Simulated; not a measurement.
# Rh2Si2O6, PBE: a self-consistent calculation at fixed positions

Program: an electronic-structure code (development build), plane waves with its own PAW datasets. The cell is a known structure type with other elements put in, at an estimated volume. It was generated, and needn't be a real material.

## Input

Lengths are in Å, energies in eV and positions fractional. Keys for the starting density, mixing and convergence are left out.

```yaml
crystal:
  lattice:
    - [0.0, 5.59085048, 0.0]
    - [5.14484726, -2.79542524, 0.0]
    - [0.0, 0.0, -2.5463983]
  atoms:
    - { symbol: Rh, position: [0.5, 0.5, 0.0], spin: 1.0 }
    - { symbol: Rh, position: [0.0, 0.5, 0.0], spin: 1.0 }
    - { symbol: Si, position: [0.0, 0.0, 0.0] }
    - { symbol: Si, position: [0.5, 0.0, 0.5] }
    - { symbol: O, position: [0.702, 0.0, 0.0] }
    - { symbol: O, position: [0.298, 0.0, 0.0] }
    - { symbol: O, position: [0.336, 0.672, 0.5] }
    - { symbol: O, position: [0.664, 0.328, 0.5] }
    - { symbol: O, position: [0.115, 0.23, 0.5] }
    - { symbol: O, position: [0.885, 0.77, 0.5] }
kpoints:
  mp_grid: { grid: [4, 4, 7], shift: [0.0, 0.5, 0.5] }
magnetization:
  spin_polarized: true
scf:
  occupations: { method: fermi_dirac }
hamiltonian:
  pseudopotentials: { kind: paw }
  xc: pbe
basis:
  ecutwfc: 420
```

## Result

- Free energy: -17475.4879 eV per cell, -1747.5488 eV per atom (its zero depends on the PAW datasets)
- Energy extrapolated to zero smearing: -17475.3953 eV per cell
- Valence electrons: 78
- k-points at the start of the run: 56 (the crystal's symmetry wasn't imposed)
- Spin: collinear
- Total spin moment of the cell: about 0.0 μB

Electrons near each atom are the smooth valence density's integral over a sphere (radii in Å: Rh 1.40, Si 1.40, O 0.95). The spheres may overlap, only waves up to 11 Å⁻¹ are summed, and the values aren't ionic charges. The spin moments are the program's own, from other spheres that don't overlap.

| Atom | Electrons | Spin moment, μB |
|---|---|---|
| Rh 1 | 16.70 | 0.30 |
| Rh 2 | 16.70 | -0.30 |
| Si 3 | 7.98 | 0.00 |
| Si 4 | 8.23 | 0.00 |
| O 5 | 6.18 | 0.00 |
| O 6 | 6.18 | 0.00 |
| O 7 | 5.93 | 0.00 |
| O 8 | 5.93 | 0.00 |
| O 9 | 5.99 | 0.00 |
| O 10 | 5.99 | 0.00 |

Long-wave Fourier components of the smooth valence density, as its integral over the cell times exp(-iG·r), in electrons:

| h k l | d, Å | Re | Im |
|---|---|---|---|
| 0 1 0 | 5.145 | -16.5 | 0.00 |
| 1 0 0 | 4.912 | -0.55 | 0.00 |
| 1 -1 0 | 4.912 | -0.55 | 0.00 |
| 1 1 0 | 2.924 | 1.01 | 0.00 |
| 1 -2 0 | 2.924 | 1.01 | 0.00 |
| 2 -1 0 | 2.795 | -8.74 | 0.00 |
| 0 2 0 | 2.572 | 15.5 | 0.00 |
| 0 0 1 | 2.546 | 10.6 | 0.00 |
| 2 0 0 | 2.456 | 9.81 | 0.00 |
| 2 -2 0 | 2.456 | 9.81 | 0.00 |
| 0 1 1 | 2.282 | -6.56 | 0.00 |
| 0 1 -1 | 2.282 | -6.56 | 0.00 |
| 1 0 1 | 2.261 | -3.30 | 0.00 |
| 1 0 -1 | 2.261 | -3.30 | 0.00 |

This state isn't known to be the ground state.
